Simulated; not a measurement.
# Se4CdIn2, Hartree-Fock: a self-consistent calculation at fixed positions

Program: an electronic-structure code (development build), plane waves with its own PAW datasets. The cell is a known structure type with other elements put in, at an estimated volume. It was generated, and needn't be a real material.

## Input

Lengths are in Å, energies in eV and positions fractional. Keys for the starting density, mixing and convergence are left out.

```yaml
crystal:
  lattice:
    - [0.0, 6.125784, 0.0]
    - [6.125784, 0.0, 0.0]
    - [3.062892, 3.062892, -5.680993]
  atoms:
    - { symbol: Se, position: [0.37, 0.38, 0.74] }
    - { symbol: Se, position: [0.62, 0.11, 0.26] }
    - { symbol: Se, position: [0.89, 0.88, 0.74] }
    - { symbol: Se, position: [0.12, 0.63, 0.26] }
    - { symbol: Cd, position: [0.5, 0.5, 0.0] }
    - { symbol: In, position: [0.75, 0.25, 0.5] }
    - { symbol: In, position: [0.0, 0.0, 0.0] }
kpoints:
  mp_grid: { grid: [2, 2, 2], shift: [0, 0, 0] }
magnetization:
  spin_polarized: false
scf:
  occupations: { method: fermi_dirac, width: 0.0928 }
hamiltonian:
  pseudopotentials: { kind: paw }
  xc: hf
basis:
  ecutwfc: 420
```

## Result

The hybrid ran on the mesh above. Its free energy and density were then corrected to a 4×4×3 mesh, by adding the change that a PBE run showed between the two meshes.

- Free energy: -41001.2482 eV per cell, -5857.3212 eV per atom (its zero depends on the PAW datasets)
- Valence electrons: 110
- k-points at the start of the run: 4
- Spin: not polarised

Electrons near each atom are the smooth valence density's integral over a sphere (radii in Å: Se 1.40, Cd 1.40, In 1.40). The spheres may overlap, only waves up to 11 Å⁻¹ are summed, and the values aren't ionic charges.

| Atom | Electrons |
|---|---|
| Se 1 | 15.12 |
| Se 2 | 15.12 |
| Se 3 | 15.12 |
| Se 4 | 15.12 |
| Cd 5 | 18.65 |
| In 6 | 11.38 |
| In 7 | 11.38 |

Long-wave Fourier components of the smooth valence density, as its integral over the cell times exp(-iG·r), in electrons:

| h k l | d, Å | Re | Im |
|---|---|---|---|
| 0 0 1 | 5.681 | 13.9 | 0.00 |
| 0 1 0 | 5.392 | -5.57 | -9.11 |
| 0 1 1 | 5.392 | -5.57 | 9.11 |
| 1 0 0 | 5.392 | -5.57 | 9.11 |
| 1 0 1 | 5.392 | -5.57 | -9.11 |
| 1 1 1 | 4.332 | 16.0 | 0.00 |
| 1 -1 0 | 4.332 | 16.0 | 0.00 |
| 1 1 0 | 3.445 | 31.3 | 47.4 |
| 1 1 2 | 3.445 | 31.3 | -47.4 |
| 1 -1 1 | 3.445 | 31.3 | 47.4 |
| 1 -1 -1 | 3.445 | 31.3 | -47.4 |
| 0 1 2 | 3.221 | -7.29 | -8.65 |
| 0 1 -1 | 3.221 | -7.29 | 8.65 |
| 1 0 2 | 3.221 | -7.29 | 8.65 |

This state isn't known to be the ground state.
